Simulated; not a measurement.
# CaF6Pd, PBE: a self-consistent calculation at fixed positions

Program: an electronic-structure code (development build), plane waves with its own PAW datasets. The cell is strained, with displaced atoms. It was generated, and needn't be a real material.

## Input

Lengths are in Å, energies in eV and positions fractional. Keys for the starting density, mixing and convergence are left out.

```yaml
crystal:
  lattice:
    - [2.599134, 4.490526, -0.126574]
    - [-2.748894, 4.57699, 0.030057]
    - [-2.845746, 1.502264, 4.845713]
  atoms:
    - { symbol: Ca, position: [0.481616, 0.999258, 0.442115] }
    - { symbol: F, position: [0.249419, 0.854528, 0.774603] }
    - { symbol: F, position: [0.910791, 0.407576, 0.789449] }
    - { symbol: F, position: [0.652062, 0.170967, 0.778459] }
    - { symbol: F, position: [0.699622, 0.236969, 0.195151] }
    - { symbol: F, position: [0.054496, 0.61154, 0.155007] }
    - { symbol: F, position: [0.351983, 0.87282, 0.21956] }
    - { symbol: Pd, position: [0.99264, 0.971954, 0.987866] }
kpoints:
  mp_grid: { grid: [4, 5, 4], shift: [0.0, 0.5, 0.0] }
magnetization:
  spin_polarized: false
scf:
  occupations: { method: fermi_dirac }
  lower_state_search: "off"
hamiltonian:
  pseudopotentials: { kind: paw }
  xc: pbe
basis:
  ecutwfc: 420
```

## Result

- Free energy: -13634.4246 eV per cell, -1704.3031 eV per atom (its zero depends on the PAW datasets)
- Energy extrapolated to zero smearing: -13634.4040 eV per cell
- Valence electrons: 70
- k-points at the start of the run: 42
- Spin: not polarised

Electrons near each atom are the smooth valence density's integral over a sphere (radii in Å: Ca 1.40, F 0.96, Pd 1.40). The spheres may overlap, only waves up to 11 Å⁻¹ are summed, and the values aren't ionic charges.

| Atom | Electrons |
|---|---|
| Ca 1 | 8.70 |
| F 2 | 6.67 |
| F 3 | 6.79 |
| F 4 | 7.03 |
| F 5 | 6.63 |
| F 6 | 7.20 |
| F 7 | 6.80 |
| Pd 8 | 20.54 |

Long-wave Fourier components of the smooth valence density, as its integral over the cell times exp(-iG·r), in electrons:

| h k l | d, Å | Re | Im |
|---|---|---|---|
| 0 0 1 | 4.776 | 18.2 | -0.35 |
| 0 1 1 | 4.494 | 10.8 | 1.56 |
| 1 1 0 | 4.349 | 15.3 | -0.19 |
| 1 0 0 | 4.246 | 8.70 | 0.87 |
| 1 0 -1 | 3.945 | 25.4 | -3.76 |
| 0 1 0 | 3.840 | 21.2 | 0.63 |
| 1 1 1 | 3.790 | 23.5 | 9.72 |
| 0 1 2 | 2.900 | 13.6 | 11.4 |
| 1 1 -1 | 2.842 | 12.9 | 0.67 |
| 1 0 1 | 2.728 | 14.6 | 6.11 |
| 1 -1 -1 | 2.669 | 6.69 | -5.23 |
| 1 2 1 | 2.668 | -1.54 | 7.06 |
| 2 1 0 | 2.592 | -1.41 | 5.14 |
| 1 0 -2 | 2.494 | 8.03 | 2.31 |

This state isn't known to be the ground state.
